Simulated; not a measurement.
# Tm4Ga12, PBE: a self-consistent calculation at fixed positions

Program: an electronic-structure code (development build), plane waves with its own PAW datasets. The cell is a crystal's, with a point defect. It was generated, and needn't be a real material.

## Input

Lengths are in Å, energies in eV and positions fractional. Keys for the starting density, mixing and convergence are left out.

```yaml
crystal:
  lattice:
    - [8.358454, -0.204622, 0.098192]
    - [-0.204622, 8.514914, 0.013141]
    - [0.049096, 0.006571, 4.131714]
  atoms:
    - { symbol: Tm, position: [0.989868, 0.004739, 0.942588] }
    - { symbol: Ga, position: [0.999577, 0.486407, 0.962886] }
    - { symbol: Tm, position: [0.475128, 0.997201, 0.004214] }
    - { symbol: Tm, position: [0.517288, 0.525426, 0.98718] }
    - { symbol: Ga, position: [0.983761, 0.279439, 0.54962] }
    - { symbol: Ga, position: [0.016963, 0.740594, 0.515891] }
    - { symbol: Ga, position: [0.522556, 0.240236, 0.469634] }
    - { symbol: Ga, position: [0.496591, 0.750813, 0.49565] }
    - { symbol: Ga, position: [0.224906, 0.02168, 0.469801] }
    - { symbol: Tm, position: [0.236635, 0.500696, 0.536822] }
    - { symbol: Ga, position: [0.758473, 0.008289, 0.495641] }
    - { symbol: Ga, position: [0.741411, 0.526943, 0.485031] }
    - { symbol: Ga, position: [0.250639, 0.236687, 0.005176] }
    - { symbol: Ga, position: [0.253346, 0.754343, 0.972488] }
    - { symbol: Ga, position: [0.758194, 0.251984, 0.042478] }
    - { symbol: Ga, position: [0.744776, 0.734886, 0.000251] }
kpoints:
  mp_grid: { grid: [2, 2, 4], shift: [0.5, 0.0, 0.5] }
magnetization:
  spin_polarized: false
scf:
  occupations: { method: fermi_dirac }
  lower_state_search: "off"
hamiltonian:
  pseudopotentials: { kind: paw }
  xc: pbe
basis:
  ecutwfc: 420
```

## Result

- Free energy: -97045.0770 eV per cell, -6065.3173 eV per atom (its zero depends on the PAW datasets)
- Energy extrapolated to zero smearing: -97044.4141 eV per cell
- Valence electrons: 248
- k-points at the start of the run: 8
- Spin: not polarised

Electrons near each atom are the smooth valence density's integral over a sphere (radii in Å: Tm 1.40, Ga 1.40). The spheres may overlap, only waves up to 11 Å⁻¹ are summed, and the values aren't ionic charges.

| Atom | Electrons |
|---|---|
| Tm 1 | 21.09 |
| Ga 2 | 12.10 |
| Tm 3 | 21.06 |
| Tm 4 | 21.18 |
| Ga 5 | 12.11 |
| Ga 6 | 11.97 |
| Ga 7 | 12.02 |
| Ga 8 | 12.08 |
| Ga 9 | 12.10 |
| Tm 10 | 21.15 |
| Ga 11 | 12.01 |
| Ga 12 | 12.05 |
| Ga 13 | 12.06 |
| Ga 14 | 12.10 |
| Ga 15 | 12.06 |
| Ga 16 | 12.14 |

Long-wave Fourier components of the smooth valence density, as its integral over the cell times exp(-iG·r), in electrons:

| h k l | d, Å | Re | Im |
|---|---|---|---|
| 0 1 0 | 8.507 | -1.74 | 2.22 |
| 1 0 0 | 8.349 | -5.41 | -7.40 |
| 1 -1 0 | 6.109 | 5.25 | 9.27 |
| 1 1 0 | 5.819 | 7.75 | -4.25 |
| 0 2 0 | 4.254 | 31.0 | -13.7 |
| 2 0 0 | 4.175 | 14.5 | -4.06 |
| 0 0 1 | 4.131 | 15.2 | 11.6 |
| 1 -2 0 | 3.867 | -5.33 | -17.7 |
| 2 -1 0 | 3.822 | 10.6 | 11.0 |
| 1 0 1 | 3.738 | -4.45 | 19.5 |
| 0 1 1 | 3.722 | 11.5 | -2.66 |
| 1 2 0 | 3.718 | -0.15 | 0.48 |
| 0 1 -1 | 3.710 | 20.1 | 5.25 |
| 2 1 0 | 3.678 | 15.6 | 15.3 |

This state isn't known to be the ground state.
